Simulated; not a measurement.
# SnF4, a composed functional: a self-consistent calculation at fixed positions

Program: an electronic-structure code (development build), plane waves with its own PAW datasets. The cell is disordered. It was generated, and needn't be a real material.

## Input

Lengths are in Å, energies in eV and positions fractional. Keys for the starting density, mixing and convergence are left out.

```yaml
crystal:
  lattice:
    - [3.598275, -0.117812, -2.731185]
    - [0.202969, 4.607413, 0.444733]
    - [0.917514, 0.181458, 3.763532]
  atoms:
    - { symbol: Sn, position: [0.877758, 0.499821, 0.101594] }
    - { symbol: F, position: [0.089719, 0.063998, 0.705032] }
    - { symbol: F, position: [0.490869, 0.668958, 0.388375] }
    - { symbol: F, position: [0.634783, 0.037723, 0.716071] }
    - { symbol: F, position: [0.203946, 0.006482, 0.26675] }
kpoints:
  mp_grid: { grid: [4, 4, 5], shift: [0.0, 0.5, 0.0] }
magnetization:
  spin_polarized: false
scf:
  occupations: { method: fermi_dirac }
  lower_state_search: "off"
hamiltonian:
  pseudopotentials: { kind: paw }
  xc:
    exchange: { pbe: { weight: 1.0, kappa: 0.471, mu: 0.1743 } }
    correlation: { pbe: { weight: 1.0, beta: 0.0891 } }
basis:
  ecutwfc: 420
```

## Result

- Free energy: -9167.5341 eV per cell, -1833.5068 eV per atom (its zero depends on the PAW datasets)
- Energy extrapolated to zero smearing: -9167.4567 eV per cell
- Valence electrons: 42
- k-points at the start of the run: 40
- Spin: not polarised

Electrons near each atom are the smooth valence density's integral over a sphere (radii in Å: Sn 1.40, F 0.96). The spheres may overlap, only waves up to 11 Å⁻¹ are summed, and the values aren't ionic charges.

| Atom | Electrons |
|---|---|
| Sn 1 | 11.70 |
| F 2 | 6.45 |
| F 3 | 6.56 |
| F 4 | 6.49 |
| F 5 | 6.46 |

Long-wave Fourier components of the smooth valence density, as its integral over the cell times exp(-iG·r), in electrons:

| h k l | d, Å | Re | Im |
|---|---|---|---|
| 0 1 0 | 4.580 | 4.67 | 1.30 |
| 1 0 0 | 4.143 | 3.75 | 2.10 |
| 0 0 1 | 3.519 | -0.68 | -3.69 |
| 1 0 -1 | 3.439 | 12.1 | 6.50 |
| 1 1 0 | 3.091 | -1.08 | -15.2 |
| 1 -1 0 | 3.054 | -0.79 | -3.54 |
| 0 1 1 | 3.005 | -1.32 | 8.37 |
| 1 -1 -1 | 2.938 | 0.11 | -8.87 |
| 0 1 -1 | 2.616 | -12.2 | -12.5 |
| 1 1 -1 | 2.594 | 4.09 | -0.67 |
| 0 2 0 | 2.290 | 15.3 | -9.41 |
| 1 0 1 | 2.273 | 3.60 | 3.64 |
| 2 0 -1 | 2.209 | -12.7 | 4.86 |
| 1 1 1 | 2.121 | -14.4 | 0.40 |

This state isn't known to be the ground state.
